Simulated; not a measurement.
# Tl2Pd2, r2SCAN: a self-consistent calculation at fixed positions

Program: an electronic-structure code (development build), plane waves with its own PAW datasets. The cell is a known structure type with other elements put in, then strained and with its atoms displaced. It was generated, and needn't be a real material.

## Input

Lengths are in Å, energies in eV and positions fractional. Keys for the starting density, mixing and convergence are left out.

```yaml
crystal:
  lattice:
    - [3.820475, 0.034293, 0.055562]
    - [1.861761, -5.543708, 0.193926]
    - [-0.063708, 0.134768, -4.462285]
  atoms:
    - { symbol: Tl, position: [0.37223, 0.236461, 0.794574] }
    - { symbol: Tl, position: [0.644644, 0.768093, 0.28485] }
    - { symbol: Pd, position: [0.108116, 0.756436, 0.704039] }
    - { symbol: Pd, position: [0.853073, 0.254934, 0.237064] }
kpoints:
  mp_grid: { grid: [5, 3, 4], shift: [0.0, 0.0, 0.5] }
magnetization:
  spin_polarized: false
scf:
  occupations: { method: fermi_dirac }
  lower_state_search: "off"
hamiltonian:
  pseudopotentials: { kind: paw }
  xc: r2scan
basis:
  ecutwfc: 500
```

## Result

- Free energy: -36888.2924 eV per cell, -9222.0731 eV per atom (its zero depends on the PAW datasets)
- Energy extrapolated to zero smearing: -36888.2619 eV per cell
- Valence electrons: 62
- k-points at the start of the run: 30
- Spin: not polarised

Electrons near each atom are the smooth valence density's integral over a sphere (radii in Å: Tl 1.40, Pd 1.40). The spheres may overlap, only waves up to 11 Å⁻¹ are summed, and the values aren't ionic charges.

| Atom | Electrons |
|---|---|
| Tl 1 | 11.28 |
| Tl 2 | 11.32 |
| Pd 3 | 17.19 |
| Pd 4 | 17.15 |

Long-wave Fourier components of the smooth valence density, as its integral over the cell times exp(-iG·r), in electrons:

| h k l | d, Å | Re | Im |
|---|---|---|---|
| 0 1 0 | 5.553 | 2.22 | -0.04 |
| 0 0 1 | 4.455 | -2.42 | -0.70 |
| 1 0 0 | 3.632 | 7.60 | 2.85 |
| 1 1 0 | 3.590 | 5.70 | 2.56 |
| 0 1 -1 | 3.582 | 9.88 | -9.58 |
| 0 1 1 | 3.377 | -10.1 | -7.86 |
| 1 1 -1 | 2.862 | 20.8 | -0.07 |
| 1 0 -1 | 2.827 | -27.3 | -0.83 |
| 1 0 1 | 2.804 | 22.4 | 1.55 |
| 0 2 0 | 2.776 | -34.2 | 1.93 |
| 1 1 1 | 2.733 | -22.9 | -2.15 |
| 1 -1 0 | 2.683 | -6.62 | -2.73 |
| 1 2 0 | 2.633 | -8.49 | -1.21 |
| 0 2 -1 | 2.423 | -0.23 | -1.09 |

This state isn't known to be the ground state.
